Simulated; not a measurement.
# Pt11Ga22, BLYP: a self-consistent calculation at fixed positions

Program: an electronic-structure code (development build), plane waves with its own PAW datasets. The cell is a slab in vacuum. It was generated, and needn't be a real material.

## Input

Lengths are in Å, energies in eV and positions fractional. Keys for the starting density, mixing and convergence are left out.

```yaml
crystal:
  lattice:
    - [4.085738, 0.0, 0.0]
    - [0.010501, 5.773017, 0.0]
    - [0.0, 0.0, 31.747658]
  atoms:
    - { symbol: Pt, position: [0.280993, 0.214887, 0.029699] }
    - { symbol: Pt, position: [0.820301, 0.757328, 0.098184] }
    - { symbol: Pt, position: [0.273791, 0.259769, 0.149917] }
    - { symbol: Pt, position: [0.791607, 0.765474, 0.22235] }
    - { symbol: Pt, position: [0.252904, 0.243655, 0.287559] }
    - { symbol: Pt, position: [0.785507, 0.741976, 0.358763] }
    - { symbol: Pt, position: [0.298344, 0.276649, 0.419261] }
    - { symbol: Pt, position: [0.768187, 0.747477, 0.477283] }
    - { symbol: Pt, position: [0.220281, 0.248646, 0.547384] }
    - { symbol: Pt, position: [0.811334, 0.747406, 0.603882] }
    - { symbol: Pt, position: [0.30718, 0.229237, 0.67699] }
    - { symbol: Ga, position: [0.767314, 0.478553, 0.028742] }
    - { symbol: Ga, position: [0.289442, 0.055615, 0.097023] }
    - { symbol: Ga, position: [0.746139, 0.484399, 0.166253] }
    - { symbol: Ga, position: [0.229554, 0.982331, 0.226369] }
    - { symbol: Ga, position: [0.77476, 0.526514, 0.281331] }
    - { symbol: Ga, position: [0.241619, 0.014279, 0.350956] }
    - { symbol: Ga, position: [0.767619, 0.500007, 0.420148] }
    - { symbol: Ga, position: [0.254112, 0.028222, 0.479873] }
    - { symbol: Ga, position: [0.746207, 0.497897, 0.544929] }
    - { symbol: Ga, position: [0.31719, 0.996405, 0.609219] }
    - { symbol: Ga, position: [0.785274, 0.526192, 0.667623] }
    - { symbol: Ga, position: [0.694967, 0.033443, 0.030313] }
    - { symbol: Ga, position: [0.214482, 0.490437, 0.095282] }
    - { symbol: Ga, position: [0.735072, 0.008767, 0.162485] }
    - { symbol: Ga, position: [0.18238, 0.527233, 0.22378] }
    - { symbol: Ga, position: [0.740714, 0.00785, 0.283838] }
    - { symbol: Ga, position: [0.25637, 0.47957, 0.349123] }
    - { symbol: Ga, position: [0.762903, 0.972876, 0.417417] }
    - { symbol: Ga, position: [0.248389, 0.504876, 0.484083] }
    - { symbol: Ga, position: [0.698499, 0.976333, 0.546737] }
    - { symbol: Ga, position: [0.247084, 0.49823, 0.605963] }
    - { symbol: Ga, position: [0.740962, 0.035187, 0.677808] }
kpoints:
  mp_grid: { grid: [5, 3, 1], shift: [0.0, 0.0, 0.0] }
magnetization:
  spin_polarized: false
scf:
  occupations: { method: methfessel_paxton, width: 0.0606 }
  lower_state_search: "off"
hamiltonian:
  pseudopotentials: { kind: paw }
  xc: blyp
basis:
  ecutwfc: 420
```

## Result

- Free energy: -221481.6004 eV per cell, -6711.5636 eV per atom (its zero depends on the PAW datasets)
- Energy extrapolated to zero smearing: -221481.5998 eV per cell
- Valence electrons: 484
- k-points at the start of the run: 8
- Spin: not polarised

Electrons near each atom are the smooth valence density's integral over a sphere (radii in Å: Pt 1.40, Ga 1.40). The spheres may overlap, only waves up to 11 Å⁻¹ are summed, and the values aren't ionic charges.

| Atom | Electrons |
|---|---|
| Pt 1 | 17.59 |
| Pt 2 | 17.28 |
| Pt 3 | 17.82 |
| Pt 4 | 17.93 |
| Pt 5 | 17.45 |
| Pt 6 | 17.36 |
| Pt 7 | 17.45 |
| Pt 8 | 17.53 |
| Pt 9 | 17.49 |
| Pt 10 | 17.59 |
| Pt 11 | 17.31 |
| Ga 12 | 12.06 |
| Ga 13 | 13.14 |
| Ga 14 | 12.48 |
| Ga 15 | 12.65 |
| Ga 16 | 12.43 |
| Ga 17 | 12.30 |
| Ga 18 | 12.76 |
| Ga 19 | 12.37 |
| Ga 20 | 12.48 |
| Ga 21 | 12.43 |
| Ga 22 | 12.08 |
| Ga 23 | 13.00 |
| Ga 24 | 12.81 |
| Ga 25 | 12.46 |
| Ga 26 | 12.83 |
| Ga 27 | 12.43 |
| Ga 28 | 12.41 |
| Ga 29 | 12.58 |
| Ga 30 | 12.48 |
| Ga 31 | 12.53 |
| Ga 32 | 12.52 |
| Ga 33 | 12.53 |

Long-wave Fourier components of the smooth valence density, as its integral over the cell times exp(-iG·r), in electrons:

| h k l | d, Å | Re | Im |
|---|---|---|---|
| 0 0 1 | 31.748 | -104 | -139 |
| 0 0 2 | 15.874 | 31.6 | -103 |
| 0 0 3 | 10.583 | 19.6 | -7.59 |
| 0 0 4 | 7.937 | -20.0 | -13.0 |
| 0 0 5 | 6.349 | 0.71 | -46.1 |
| 0 1 0 | 5.773 | 2.53 | -21.9 |
| 0 1 1 | 5.680 | 14.0 | -14.3 |
| 0 1 -1 | 5.680 | -1.84 | -17.2 |
| 0 1 2 | 5.425 | -14.3 | -10.7 |
| 0 1 -2 | 5.425 | 7.10 | -3.77 |
| 0 0 6 | 5.291 | 8.59 | -15.7 |
| 0 1 3 | 5.068 | -11.2 | -23.3 |
| 0 1 -3 | 5.068 | 24.4 | -20.7 |
| 0 1 4 | 4.669 | 4.79 | -13.0 |

This state isn't known to be the ground state.
